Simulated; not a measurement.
# Ru4Ge3SnLu4, BLYP +U: a self-consistent calculation at fixed positions

Program: an electronic-structure code (development build), plane waves with its own PAW datasets. The cell is a crystal's, with a point defect. It was generated, and needn't be a real material.

## Input

Lengths are in Å, energies in eV and positions fractional. Keys for the starting density, mixing and convergence are left out.

```yaml
crystal:
  lattice:
    - [6.86513, 0.153623, 0.085614]
    - [0.095224, 4.230948, 0.03276]
    - [0.091021, 0.056189, 7.785911]
  atoms:
    - { symbol: Ru, position: [0.17274, 0.209563, 0.581237] }
    - { symbol: Ru, position: [0.297195, 0.758646, 0.077706] }
    - { symbol: Ru, position: [0.649588, 0.244056, 0.944819] }
    - { symbol: Ru, position: [0.839043, 0.742838, 0.460317] }
    - { symbol: Ge, position: [0.81974, 0.266211, 0.617186] }
    - { symbol: Sn, position: [0.710607, 0.678972, 0.096645] }
    - { symbol: Ge, position: [0.276741, 0.256982, 0.902608] }
    - { symbol: Ge, position: [0.208243, 0.768302, 0.383027] }
    - { symbol: Lu, position: [0.509301, 0.219797, 0.292972] }
    - { symbol: Lu, position: [0.021587, 0.816645, 0.793115] }
    - { symbol: Lu, position: [0.007827, 0.244218, 0.191008] }
    - { symbol: Lu, position: [0.503246, 0.762686, 0.700447] }
kpoints:
  mp_grid: { grid: [3, 4, 3], shift: [0.0, 0.0, 0.5] }
magnetization:
  spin_polarized: false
scf:
  occupations: { method: gaussian, width: 0.2449 }
  lower_state_search: "off"
hamiltonian:
  pseudopotentials: { kind: paw }
  xc: blyp
  hubbard:
    projectors: all-electron-ortho-atomic
    sites: [{ species: Lu, l: f, u_eff: 4.14 }]
basis:
  ecutwfc: 420
```

## Result

- Free energy: -101553.6813 eV per cell, -8462.8068 eV per atom (its zero depends on the PAW datasets)
- Energy extrapolated to zero smearing: -101553.5693 eV per cell
- Valence electrons: 220
- k-points at the start of the run: 19
- Spin: not polarised

Electrons near each atom are the smooth valence density's integral over a sphere (radii in Å: Ru 1.40, Ge 1.40, Sn 1.40, Lu 1.40). The spheres may overlap, only waves up to 11 Å⁻¹ are summed, and the values aren't ionic charges.

| Atom | Electrons |
|---|---|
| Ru 1 | 15.37 |
| Ru 2 | 15.35 |
| Ru 3 | 15.49 |
| Ru 4 | 15.29 |
| Ge 5 | 13.43 |
| Sn 6 | 12.85 |
| Ge 7 | 13.35 |
| Ge 8 | 13.33 |
| Lu 9 | 22.96 |
| Lu 10 | 23.15 |
| Lu 11 | 22.98 |
| Lu 12 | 22.93 |

Eigenvalues of the Hubbard occupation matrices (for one spin):

- Lu 9 4f: 1.00 1.00 1.00 1.00 1.00 1.00 1.00
- Lu 10 4f: 1.00 1.00 1.00 1.00 1.00 1.00 1.00
- Lu 11 4f: 1.00 1.00 1.00 1.00 1.00 1.00 1.00
- Lu 12 4f: 1.00 1.00 1.00 1.00 1.00 1.00 1.00

Long-wave Fourier components of the smooth valence density, as its integral over the cell times exp(-iG·r), in electrons:

| h k l | d, Å | Re | Im |
|---|---|---|---|
| 0 0 1 | 7.784 | 2.82 | 2.42 |
| 1 0 0 | 6.859 | 5.12 | -6.55 |
| 1 0 1 | 5.207 | -8.08 | -0.62 |
| 1 0 -1 | 5.087 | -6.90 | -6.61 |
| 0 1 0 | 4.227 | 13.3 | -3.07 |
| 0 0 2 | 3.892 | -22.3 | -10.1 |
| 0 1 1 | 3.737 | -32.1 | -0.15 |
| 0 1 -1 | 3.693 | 23.8 | -13.7 |
| 1 1 0 | 3.673 | 8.77 | -9.69 |
| 1 -1 0 | 3.529 | 0.89 | -9.80 |
| 2 0 0 | 3.429 | 16.1 | -11.4 |
| 1 0 2 | 3.420 | 12.7 | -0.90 |
| 1 1 1 | 3.354 | 12.0 | 6.30 |
| 1 0 -2 | 3.351 | -9.10 | 11.0 |

This state isn't known to be the ground state.
